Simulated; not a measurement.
# Ge, r2SCAN: a self-consistent calculation at fixed positions

Program: an electronic-structure code (development build), plane waves with its own PAW datasets. The system is an isolated atom, molecule or cluster in a periodic box.

## Input

Lengths are in Å, energies in eV and positions fractional. Keys for the starting density, mixing and convergence are left out.

```yaml
crystal:
  lattice:
    - [8.916797, 0.0, 0.0]
    - [0.0, 8.664544, 0.0]
    - [0.0, 0.0, 9.009085]
  atoms:
    - { symbol: Ge, position: [0.976583, 0.171711, 0.349741] }
kpoints:
  mp_grid: { grid: [1, 1, 1], shift: [0.0, 0.0, 0.0] }
magnetization:
  spin_polarized: false
scf:
  occupations: { method: fermi_dirac }
  lower_state_search: "off"
hamiltonian:
  pseudopotentials: { kind: paw }
  xc: r2scan
basis:
  ecutwfc: 500
```

## Result

- Free energy: -4298.1722 eV per cell, -4298.1722 eV per atom (its zero depends on the PAW datasets)
- Energy extrapolated to zero smearing: -4297.9813 eV per cell
- Valence electrons: 14
- k-points at the start of the run: 1
- Spin: not polarised

Electrons near each atom are the smooth valence density's integral over a sphere (radii in Å: Ge 1.40). The spheres may overlap, only waves up to 11 Å⁻¹ are summed, and the values aren't ionic charges.

| Atom | Electrons |
|---|---|
| Ge 1 | 12.31 |

Long-wave Fourier components of the smooth valence density, as its integral over the cell times exp(-iG·r), in electrons:

| h k l | d, Å | Re | Im |
|---|---|---|---|
| 0 0 1 | 9.009 | -7.76 | -10.7 |
| 1 0 0 | 8.917 | 13.1 | 1.94 |
| 0 1 0 | 8.665 | 6.22 | -11.6 |
| 1 0 1 | 6.338 | -5.78 | -11.1 |
| 1 0 -1 | 6.338 | -8.76 | 8.97 |
| 0 1 1 | 6.245 | -12.4 | 1.68 |
| 0 1 -1 | 6.245 | 5.46 | 11.2 |
| 1 1 0 | 6.214 | 7.45 | -10.0 |
| 1 -1 0 | 6.214 | 4.22 | 11.8 |
| 1 1 1 | 5.115 | -11.9 | -0.15 |
| 1 1 -1 | 5.115 | 3.58 | 11.4 |
| 1 -1 1 | 5.115 | 6.72 | -9.84 |
| 1 -1 -1 | 5.115 | -11.4 | -3.31 |
| 0 0 2 | 4.505 | -3.57 | 10.9 |

This state isn't known to be the ground state.
